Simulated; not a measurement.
# Mg2F4, PBE: a self-consistent calculation at fixed positions

Program: an electronic-structure code (development build), plane waves with its own PAW datasets. The cell matches entry 9007534 of the Crystallography Open Database, at 1.036 times its volume per atom.

## Input

Lengths are in Å, energies in eV and positions fractional. Keys for the starting density, mixing and convergence are left out.

```yaml
crystal:
  lattice:
    - [4.675439, 0.0, 0.0]
    - [0.0, 4.675439, 0.0]
    - [0.0, 0.0, 3.051231]
  atoms:
    - { symbol: Mg, position: [0.0, 0.0, 0.0] }
    - { symbol: Mg, position: [0.5, 0.5, 0.5] }
    - { symbol: F, position: [0.3028, 0.3028, 0.0] }
    - { symbol: F, position: [0.1972, 0.8028, 0.5] }
    - { symbol: F, position: [0.6972, 0.6972, 0.0] }
    - { symbol: F, position: [0.8028, 0.1972, 0.5] }
kpoints:
  mp_grid: { grid: [4, 4, 6], shift: [0.5, 0.5, 0.0] }
magnetization:
  spin_polarized: false
scf:
  occupations: { method: gaussian, width: 0.0329 }
  lower_state_search: "off"
hamiltonian:
  pseudopotentials: { kind: paw }
  xc: pbe
basis:
  ecutwfc: 420
```

## Result

- Free energy: -7091.0978 eV per cell, -1181.8496 eV per atom (its zero depends on the PAW datasets)
- Energy extrapolated to zero smearing: -7091.0978 eV per cell
- Valence electrons: 48
- k-points at the start of the run: 12
- Spin: not polarised

Electrons near each atom are the smooth valence density's integral over a sphere (radii in Å: Mg 1.40, F 0.96). The spheres may overlap, only waves up to 11 Å⁻¹ are summed, and the values aren't ionic charges.

| Atom | Electrons |
|---|---|
| Mg 1 | 9.77 |
| Mg 2 | 9.77 |
| F 3 | 6.77 |
| F 4 | 6.77 |
| F 5 | 6.77 |
| F 6 | 6.77 |

Long-wave Fourier components of the smooth valence density, as its integral over the cell times exp(-iG·r), in electrons:

| h k l | d, Å | Re | Im |
|---|---|---|---|
| 1 1 0 | 3.306 | 17.1 | 0.00 |
| 1 -1 0 | 3.306 | 17.1 | 0.00 |
| 0 1 1 | 2.555 | 6.65 | 0.00 |
| 0 1 -1 | 2.555 | 6.65 | 0.00 |
| 1 0 1 | 2.555 | 6.65 | 0.00 |
| 1 0 -1 | 2.555 | 6.65 | 0.00 |
| 0 2 0 | 2.338 | -2.02 | 0.00 |
| 2 0 0 | 2.338 | -2.02 | 0.00 |
| 1 1 1 | 2.242 | -16.1 | 0.00 |
| 1 1 -1 | 2.242 | -16.1 | 0.00 |
| 1 -1 1 | 2.242 | 16.1 | 0.00 |
| 1 -1 -1 | 2.242 | 16.1 | 0.00 |
| 1 2 0 | 2.091 | 9.82 | 0.00 |
| 1 -2 0 | 2.091 | -9.82 | 0.00 |

This state isn't known to be the ground state.
